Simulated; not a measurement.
# LiO9Te2Ge, a composed functional: a self-consistent calculation at fixed positions

Program: an electronic-structure code (development build), plane waves with its own PAW datasets. The system is an isolated atom, molecule or cluster in a periodic box.

## Input

Lengths are in Å, energies in eV and positions fractional. Keys for the starting density, mixing and convergence are left out.

```yaml
crystal:
  lattice:
    - [11.353732, 0.0, 0.0]
    - [0.0, 11.368737, 0.0]
    - [0.0, 0.0, 14.356187]
  atoms:
    - { symbol: Li, position: [0.518575613, 0.337632491, 0.482006061] }
    - { symbol: O, position: [0.4391924, 0.471732922, 0.554318807] }
    - { symbol: Te, position: [0.509820981, 0.518535188, 0.665123026] }
    - { symbol: O, position: [0.58277999, 0.37380515, 0.696645188] }
    - { symbol: O, position: [0.469649085, 0.662367509, 0.607959299] }
    - { symbol: O, position: [0.661921317, 0.54252766, 0.60944926] }
    - { symbol: O, position: [0.377625819, 0.504059319, 0.732627142] }
    - { symbol: Ge, position: [0.396458731, 0.622049071, 0.504418857] }
    - { symbol: O, position: [0.529404717, 0.632937436, 0.428986385] }
    - { symbol: Te, position: [0.476260433, 0.551494906, 0.32206537] }
    - { symbol: O, position: [0.546809188, 0.413738031, 0.356481181] }
    - { symbol: O, position: [0.632452948, 0.577220043, 0.267372858] }
    - { symbol: O, position: [0.338078683, 0.538833746, 0.396704561] }
kpoints:
  mp_grid: { grid: [1, 1, 1], shift: [0.0, 0.0, 0.0] }
magnetization:
  spin_polarized: false
scf:
  occupations: { method: fermi_dirac }
  lower_state_search: "off"
hamiltonian:
  pseudopotentials: { kind: paw }
  xc: { exchange: { rpw86: 0.5, slater: 0.5 }, correlation: pbe }
basis:
  ecutwfc: 420
```

## Result

- Free energy: -23277.1346 eV per cell, -1790.5488 eV per atom (its zero depends on the PAW datasets)
- Energy extrapolated to zero smearing: -23276.9163 eV per cell
- Valence electrons: 103
- k-points at the start of the run: 1
- Spin: not polarised

Electrons near each atom are the smooth valence density's integral over a sphere (radii in Å: Li 1.40, O 0.95, Te 1.40, Ge 1.40). The spheres may overlap, only waves up to 11 Å⁻¹ are summed, and the values aren't ionic charges.

| Atom | Electrons |
|---|---|
| Li 1 | 2.62 |
| O 2 | 5.79 |
| Te 3 | 15.57 |
| O 4 | 5.46 |
| O 5 | 5.76 |
| O 6 | 5.41 |
| O 7 | 5.58 |
| Ge 8 | 14.00 |
| O 9 | 5.70 |
| Te 10 | 15.04 |
| O 11 | 5.62 |
| O 12 | 5.39 |
| O 13 | 5.64 |

Long-wave Fourier components of the smooth valence density, as its integral over the cell times exp(-iG·r), in electrons:

| h k l | d, Å | Re | Im |
|---|---|---|---|
| 0 0 1 | 14.356 | -62.7 | 3.88 |
| 0 1 0 | 11.369 | -85.3 | 20.5 |
| 1 0 0 | 11.354 | -85.6 | -6.13 |
| 0 1 1 | 8.913 | 55.6 | -19.1 |
| 0 1 -1 | 8.913 | 44.9 | -13.0 |
| 1 0 1 | 8.905 | 52.7 | 4.68 |
| 1 0 -1 | 8.905 | 51.9 | 11.3 |
| 1 1 0 | 8.034 | 77.2 | -10.9 |
| 1 -1 0 | 8.034 | 63.7 | 21.6 |
| 0 0 2 | 7.178 | -5.64 | -4.14 |
| 1 1 1 | 7.011 | -51.9 | 11.3 |
| 1 1 -1 | 7.011 | -43.4 | 2.06 |
| 1 -1 1 | 7.011 | -31.6 | -18.6 |
| 1 -1 -1 | 7.011 | -39.0 | -19.4 |

This state isn't known to be the ground state.
